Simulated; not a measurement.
# Y4H8, PBE: a self-consistent calculation at fixed positions

Program: an electronic-structure code (development build), plane waves with its own PAW datasets. The cell is strained, with displaced atoms. It was generated, and needn't be a real material.

## Input

Lengths are in Å, energies in eV and positions fractional. Keys for the starting density, mixing and convergence are left out.

```yaml
crystal:
  lattice:
    - [-5.521649, -0.02558, -0.058189]
    - [0.058189, 0.03286, 5.096916]
    - [2.815499, 5.355935, 2.610413]
  atoms:
    - { symbol: "Y", position: [0.009653, 0.997112, 0.004171] }
    - { symbol: "Y", position: [0.497444, 0.49434, 0.005937] }
    - { symbol: "Y", position: [0.759304, 0.752263, 0.50222] }
    - { symbol: "Y", position: [0.24307, 0.252544, 0.501626] }
    - { symbol: H, position: [0.862486, 0.119166, 0.255851] }
    - { symbol: H, position: [0.363556, 0.63798, 0.242518] }
    - { symbol: H, position: [0.624441, 0.87808, 0.744825] }
    - { symbol: H, position: [0.124615, 0.384591, 0.742765] }
    - { symbol: H, position: [0.616024, 0.369974, 0.744929] }
    - { symbol: H, position: [0.140787, 0.872852, 0.761586] }
    - { symbol: H, position: [0.87316, 0.619223, 0.247642] }
    - { symbol: H, position: [0.371033, 0.133754, 0.238335] }
kpoints:
  mp_grid: { grid: [4, 4, 4], shift: [0.0, 0.0, 0.0] }
magnetization:
  spin_polarized: false
scf:
  occupations: { method: fermi_dirac }
  lower_state_search: "off"
hamiltonian:
  pseudopotentials: { kind: paw }
  xc: pbe
basis:
  ecutwfc: 420
```

## Result

- Free energy: -15529.9200 eV per cell, -1294.1600 eV per atom (its zero depends on the PAW datasets)
- Energy extrapolated to zero smearing: -15529.8821 eV per cell
- Valence electrons: 52
- k-points at the start of the run: 36
- Spin: not polarised

Electrons near each atom are the smooth valence density's integral over a sphere (radii in Å: Y 1.40, H 0.66). The spheres may overlap, only waves up to 11 Å⁻¹ are summed, and the values aren't ionic charges.

| Atom | Electrons |
|---|---|
| Y 1 | 8.83 |
| Y 2 | 8.85 |
| Y 3 | 8.83 |
| Y 4 | 8.84 |
| H 5 | 0.68 |
| H 6 | 0.68 |
| H 7 | 0.66 |
| H 8 | 0.68 |
| H 9 | 0.67 |
| H 10 | 0.68 |
| H 11 | 0.68 |
| H 12 | 0.68 |

Long-wave Fourier components of the smooth valence density, as the integral over the cell of the density times exp(-iG·r), in electrons:

| h k l | d, Å | Re | Im |
|---|---|---|---|
| 0 0 1 | 5.326 | 0.05 | -0.32 |
| 1 0 -1 | 4.920 | -0.91 | -0.75 |
| 1 0 0 | 4.883 | 0.69 | -0.72 |
| 0 1 1 | 4.619 | 0.04 | 0.01 |
| 0 1 0 | 4.575 | -0.01 | -0.10 |
| 1 -1 -1 | 3.786 | 0.02 | -0.65 |
| 1 1 0 | 3.704 | 0.00 | 0.50 |
| 1 -1 -2 | 3.109 | 21.8 | 0.50 |
| 1 -1 0 | 3.063 | 21.0 | -0.44 |
| 1 1 1 | 3.045 | 21.1 | -0.66 |
| 1 1 -1 | 3.037 | 21.0 | 0.26 |
| 1 0 -2 | 2.999 | 0.68 | -0.69 |
| 1 0 1 | 2.974 | -0.53 | -0.57 |
| 0 1 2 | 2.930 | -0.08 | 0.15 |

This state isn't known to be the ground state.
